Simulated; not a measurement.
# Li2SbGd2, r2SCAN +U: a self-consistent calculation at fixed positions

Program: an electronic-structure code (development build), plane waves with its own PAW datasets. The cell is a crystal's, with a point defect. It was generated, and needn't be a real material.

## Input

Lengths are in Å, energies in eV and positions fractional. Keys for the starting density, mixing and convergence are left out.

```yaml
crystal:
  lattice:
    - [3.961802, -0.040616, -0.071586]
    - [-0.040616, 4.113785, 0.004521]
    - [-0.145913, 0.009215, 8.483854]
  atoms:
    - { symbol: Li, position: [0.005344, 0.503954, 0.30658] }
    - { symbol: Li, position: [0.497724, 0.996825, 0.711724] }
    - { symbol: Sb, position: [0.012705, 0.012704, 0.992381] }
    - { symbol: Gd, position: [0.984276, 0.486198, 0.643531], spin: 7.0 }
    - { symbol: Gd, position: [0.494984, 0.003999, 0.351142], spin: 7.0 }
kpoints:
  mp_grid: { grid: [5, 5, 2], shift: [0.5, 0.5, 0.0] }
magnetization:
  spin_polarized: true
scf:
  occupations: { method: fermi_dirac, width: 0.0736 }
  lower_state_search: "off"
hamiltonian:
  pseudopotentials: { kind: paw }
  xc: r2scan
  hubbard:
    projectors: all-electron-ortho-atomic
    sites: [{ species: Gd, l: f, u: 4.84, j: 0.64 }]
basis:
  ecutwfc: 500
```

## Result

- Free energy: -25600.6125 eV per cell, -5120.1225 eV per atom (its zero depends on the PAW datasets)
- Energy extrapolated to zero smearing: -25600.5740 eV per cell
- Valence electrons: 57
- k-points at the start of the run: 26
- Spin: collinear
- Total spin moment of the cell: about 17.1 μB

Electrons near each atom are the smooth valence density's integral over a sphere (radii in Å: Li 1.40, Sb 1.40, Gd 1.40). The spheres may overlap, only waves up to 11 Å⁻¹ are summed, and the values aren't ionic charges. The spin moments are the program's own, from other spheres that don't overlap.

| Atom | Electrons | Spin moment, μB |
|---|---|---|
| Li 1 | 2.79 | 0.24 |
| Li 2 | 2.78 | 0.22 |
| Sb 3 | 12.94 | 0.07 |
| Gd 4 | 15.67 | 7.42 |
| Gd 5 | 15.67 | 7.40 |

Long-wave Fourier components of the smooth valence density, as its integral over the cell times exp(-iG·r), in electrons:

| h k l | d, Å | Re | Im |
|---|---|---|---|
| 0 0 1 | 8.480 | -7.78 | 0.44 |
| 0 0 2 | 4.240 | 0.98 | 1.29 |
| 0 1 0 | 4.113 | 11.0 | -2.22 |
| 1 0 0 | 3.959 | 10.7 | -0.14 |
| 0 1 1 | 3.703 | 11.4 | -14.8 |
| 0 1 -1 | 3.698 | 10.2 | 14.7 |
| 1 0 -1 | 3.637 | 10.9 | -16.8 |
| 1 0 1 | 3.540 | 8.29 | 14.0 |
| 0 1 2 | 2.955 | 7.06 | 17.9 |
| 0 1 -2 | 2.950 | 8.14 | -18.8 |
| 1 0 -2 | 2.946 | 8.09 | 16.0 |
| 1 -1 0 | 2.882 | -14.8 | -0.66 |
| 1 0 2 | 2.844 | 10.4 | -17.0 |
| 0 0 3 | 2.827 | 29.3 | 1.58 |

This state isn't known to be the ground state.
